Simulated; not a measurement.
# Be3S3CoAu3, a composed functional: a self-consistent calculation at fixed positions

Program: an electronic-structure code (development build), plane waves with its own PAW datasets. The cell is a stack of two films. It was generated, and needn't be a real material.

## Input

Lengths are in Å, energies in eV and positions fractional. Keys for the starting density, mixing and convergence are left out.

```yaml
crystal:
  lattice:
    - [4.307534, -0.051426, 0.107891]
    - [-0.043205, 3.653618, -0.005389]
    - [0.238219, -0.014162, 9.461769]
  atoms:
    - { symbol: Be, position: [0.216358, 0.375802, 0.076895] }
    - { symbol: Be, position: [0.702546, 0.869878, 0.266922] }
    - { symbol: Be, position: [0.200038, 0.415261, 0.43889] }
    - { symbol: S, position: [0.450564, 0.880906, 0.094788] }
    - { symbol: S, position: [0.951965, 0.38209, 0.257162] }
    - { symbol: S, position: [0.439535, 0.890682, 0.433544] }
    - { symbol: Co, position: [0.930475, 0.939713, 0.891873] }
    - { symbol: Au, position: [0.917156, 0.44183, 0.682657] }
    - { symbol: Au, position: [0.42394, 0.447559, 0.880873] }
    - { symbol: Au, position: [0.418373, 0.923152, 0.690229] }
kpoints:
  mp_grid: { grid: [4, 5, 2], shift: [0.5, 0.5, 0.0] }
magnetization:
  spin_polarized: false
scf:
  occupations: { method: methfessel_paxton, width: 0.1818 }
  lower_state_search: "off"
hamiltonian:
  pseudopotentials: { kind: paw }
  xc: { exchange: { slater: 0.38, rpw86: 0.62 }, correlation: pbesol }
basis:
  ecutwfc: 420
```

## Result

- Free energy: -47285.1648 eV per cell, -4728.5165 eV per atom (its zero depends on the PAW datasets)
- Energy extrapolated to zero smearing: -47285.1668 eV per cell
- Valence electrons: 98
- k-points at the start of the run: 20
- Spin: not polarised

Electrons near each atom are the smooth valence density's integral over a sphere (radii in Å: Be 1.31, S 1.32, Co 1.39, Au 1.40). The spheres may overlap, only waves up to 11 Å⁻¹ are summed, and the values aren't ionic charges.

| Atom | Electrons |
|---|---|
| Be 1 | 2.89 |
| Be 2 | 2.79 |
| Be 3 | 2.23 |
| S 4 | 5.55 |
| S 5 | 5.61 |
| S 6 | 5.66 |
| Co 7 | 16.35 |
| Au 8 | 17.91 |
| Au 9 | 18.16 |
| Au 10 | 18.05 |

Long-wave Fourier components of the smooth valence density, as its integral over the cell times exp(-iG·r), in electrons:

| h k l | d, Å | Re | Im |
|---|---|---|---|
| 0 0 1 | 9.453 | 11.0 | 41.7 |
| 0 0 2 | 4.726 | -16.8 | 7.54 |
| 1 0 0 | 4.303 | -3.47 | -3.09 |
| 1 0 1 | 3.992 | 1.00 | -1.20 |
| 1 0 -1 | 3.844 | -0.41 | 0.44 |
| 0 1 0 | 3.653 | 1.21 | 3.94 |
| 0 1 -1 | 3.410 | 2.79 | 1.10 |
| 0 1 1 | 3.405 | -0.32 | -0.63 |
| 1 0 2 | 3.264 | -2.45 | -1.68 |
| 0 0 3 | 3.151 | 8.18 | 8.96 |
| 1 0 -2 | 3.105 | -3.02 | -2.85 |
| 0 1 -2 | 2.893 | 4.14 | 0.77 |
| 0 1 2 | 2.887 | 4.23 | 3.41 |
| 1 -1 0 | 2.818 | -4.79 | 4.39 |

This state isn't known to be the ground state.
